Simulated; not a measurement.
# BiF2, r2SCAN: a self-consistent calculation at fixed positions

Program: an electronic-structure code (development build), plane waves with its own PAW datasets. The cell is a known structure type with other elements put in, at an estimated volume. It was generated, and needn't be a real material.

## Input

Lengths are in Å, energies in eV and positions fractional. Keys for the starting density, mixing and convergence are left out.

```yaml
crystal:
  lattice:
    - [0.0, 2.923707, 2.923707]
    - [2.923707, 0.0, 2.923707]
    - [2.923707, 2.923707, 0.0]
  atoms:
    - { symbol: Bi, position: [0.0, 0.0, 0.0] }
    - { symbol: F, position: [0.25, 0.25, 0.25] }
    - { symbol: F, position: [0.75, 0.75, 0.75] }
kpoints:
  mp_grid: { grid: [5, 5, 5], shift: [0.0, 0.0, 0.0] }
magnetization:
  spin_polarized: false
scf:
  occupations: { method: fermi_dirac }
  lower_state_search: "off"
hamiltonian:
  pseudopotentials: { kind: paw }
  xc: r2scan
basis:
  ecutwfc: 500
```

## Result

- Free energy: -14030.0614 eV per cell, -4676.6871 eV per atom (its zero depends on the PAW datasets)
- Energy extrapolated to zero smearing: -14030.0280 eV per cell
- Valence electrons: 29
- k-points at the start of the run: 10
- Spin: not polarised

Electrons near each atom are the smooth valence density's integral over a sphere (radii in Å: Bi 1.40, F 0.96). The spheres may overlap, only waves up to 11 Å⁻¹ are summed, and the values aren't ionic charges.

| Atom | Electrons |
|---|---|
| Bi 1 | 12.48 |
| F 2 | 6.70 |
| F 3 | 6.70 |

Long-wave Fourier components of the smooth valence density, as its integral over the cell times exp(-iG·r), in electrons:

| h k l | d, Å | Re | Im |
|---|---|---|---|
| 1 1 1 | 3.376 | 8.74 | 0.00 |
| 0 0 1 | 3.376 | 8.74 | 0.00 |
| 0 1 0 | 3.376 | 8.74 | 0.00 |
| 1 0 0 | 3.376 | 8.74 | 0.00 |
| 0 1 1 | 2.924 | -3.21 | 0.00 |
| 1 0 1 | 2.924 | -3.21 | 0.00 |
| 1 1 0 | 2.924 | -3.21 | 0.00 |
| 0 1 -1 | 2.067 | 13.0 | 0.00 |
| 1 0 -1 | 2.067 | 13.0 | 0.00 |
| 1 1 2 | 2.067 | 13.0 | 0.00 |
| 1 2 1 | 2.067 | 13.0 | 0.00 |
| 1 -1 0 | 2.067 | 13.0 | 0.00 |
| 2 1 1 | 2.067 | 13.0 | 0.00 |
| 2 2 1 | 1.763 | 3.46 | 0.00 |

This state isn't known to be the ground state.
